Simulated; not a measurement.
# ErSb, a composed functional: a self-consistent calculation at fixed positions

Program: an electronic-structure code (development build), plane waves with its own PAW datasets. The cell matches entry 9008629 of the Crystallography Open Database, at 1.010 times its volume per atom.

## Input

Lengths are in Å, energies in eV and positions fractional. Keys for the starting density, mixing and convergence are left out.

```yaml
crystal:
  lattice:
    - [0.0, 3.062921, 3.062921]
    - [3.062921, 0.0, 3.062921]
    - [3.062921, 3.062921, 0.0]
  atoms:
    - { symbol: Er, position: [0.0, 0.0, 0.0] }
    - { symbol: Sb, position: [0.5, 0.5, 0.5] }
kpoints:
  mp_grid: { grid: [5, 5, 5], shift: [0.0, 0.0, 0.0] }
magnetization:
  spin_polarized: false
scf:
  occupations: { method: fermi_dirac }
  lower_state_search: "off"
hamiltonian:
  pseudopotentials: { kind: paw }
  xc:
    exchange: { pbe: { weight: 1.0, kappa: 0.98, mu: 0.1706 } }
    correlation: pbe
basis:
  ecutwfc: 420
```

## Result

- Free energy: -18470.3584 eV per cell, -9235.1792 eV per atom (its zero depends on the PAW datasets)
- Energy extrapolated to zero smearing: -18470.0828 eV per cell
- Valence electrons: 37
- k-points at the start of the run: 10
- Spin: not polarised

Electrons near each atom are the smooth valence density's integral over a sphere (radii in Å: Er 1.40, Sb 1.40). The spheres may overlap, only waves up to 11 Å⁻¹ are summed, and the values aren't ionic charges.

| Atom | Electrons |
|---|---|
| Er 1 | 19.97 |
| Sb 2 | 13.26 |

Long-wave Fourier components of the smooth valence density, as its integral over the cell times exp(-iG·r), in electrons:

| h k l | d, Å | Re | Im |
|---|---|---|---|
| 0 0 1 | 3.537 | 5.85 | 0.00 |
| 0 1 0 | 3.537 | 5.85 | 0.00 |
| 1 0 0 | 3.537 | 5.85 | 0.00 |
| 1 1 1 | 3.537 | 5.85 | 0.00 |
| 0 1 1 | 3.063 | 23.7 | 0.00 |
| 1 0 1 | 3.063 | 23.7 | 0.00 |
| 1 1 0 | 3.063 | 23.7 | 0.00 |
| 0 1 -1 | 2.166 | 17.6 | 0.00 |
| 1 0 -1 | 2.166 | 17.6 | 0.00 |
| 1 1 2 | 2.166 | 17.6 | 0.00 |
| 1 2 1 | 2.166 | 17.6 | 0.00 |
| 1 -1 0 | 2.166 | 17.6 | 0.00 |
| 2 1 1 | 2.166 | 17.6 | 0.00 |
| 0 1 2 | 1.847 | 4.09 | 0.00 |

This state isn't known to be the ground state.
